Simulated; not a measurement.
# F3Cd, r2SCAN: a self-consistent calculation at fixed positions

Program: an electronic-structure code (development build), plane waves with its own PAW datasets. The cell is a known structure type with other elements put in, at an estimated volume. It was generated, and needn't be a real material.

## Input

Lengths are in Å, energies in eV and positions fractional. Keys for the starting density, mixing and convergence are left out.

```yaml
crystal:
  lattice:
    - [0.0, 3.666623, 0.0]
    - [3.666623, 0.0, 0.0]
    - [1.833312, 1.833312, -3.198688]
  atoms:
    - { symbol: F, position: [0.25, 0.75, 0.5] }
    - { symbol: F, position: [0.75, 0.25, 0.5] }
    - { symbol: Cd, position: [0.0, 0.0, 0.0] }
    - { symbol: F, position: [0.5, 0.5, 0.0] }
kpoints:
  mp_grid: { grid: [6, 6, 6], shift: [0.0, 0.0, 0.0] }
magnetization:
  spin_polarized: false
scf:
  occupations: { method: fermi_dirac }
  lower_state_search: "off"
hamiltonian:
  pseudopotentials: { kind: paw }
  xc: r2scan
basis:
  ecutwfc: 500
```

## Result

- Free energy: -10694.8612 eV per cell, -2673.7153 eV per atom (its zero depends on the PAW datasets)
- Energy extrapolated to zero smearing: -10694.7644 eV per cell
- Valence electrons: 41
- k-points at the start of the run: 30
- Spin: not polarised

Electrons near each atom are the smooth valence density's integral over a sphere (radii in Å: F 0.96, Cd 1.40). The spheres may overlap, only waves up to 11 Å⁻¹ are summed, and the values aren't ionic charges.

| Atom | Electrons |
|---|---|
| F 1 | 6.63 |
| F 2 | 6.63 |
| Cd 3 | 18.34 |
| F 4 | 6.55 |

Long-wave Fourier components of the smooth valence density, as its integral over the cell times exp(-iG·r), in electrons:

| h k l | d, Å | Re | Im |
|---|---|---|---|
| 0 0 1 | 3.199 | 8.26 | 0.00 |
| 0 1 0 | 3.181 | 8.30 | 0.00 |
| 0 1 1 | 3.181 | 8.30 | 0.00 |
| 1 0 0 | 3.181 | 8.30 | 0.00 |
| 1 0 1 | 3.181 | 8.30 | 0.00 |
| 1 1 1 | 2.593 | 7.09 | 0.00 |
| 1 -1 0 | 2.593 | 7.09 | 0.00 |
| 1 1 0 | 2.014 | 21.4 | 0.00 |
| 1 1 2 | 2.014 | 21.4 | 0.00 |
| 1 -1 1 | 2.014 | 21.4 | 0.00 |
| 1 -1 -1 | 2.014 | 21.4 | 0.00 |
| 0 1 2 | 1.843 | 4.84 | 0.00 |
| 0 1 -1 | 1.843 | 4.84 | 0.00 |
| 1 0 2 | 1.843 | 4.84 | 0.00 |

This state isn't known to be the ground state.
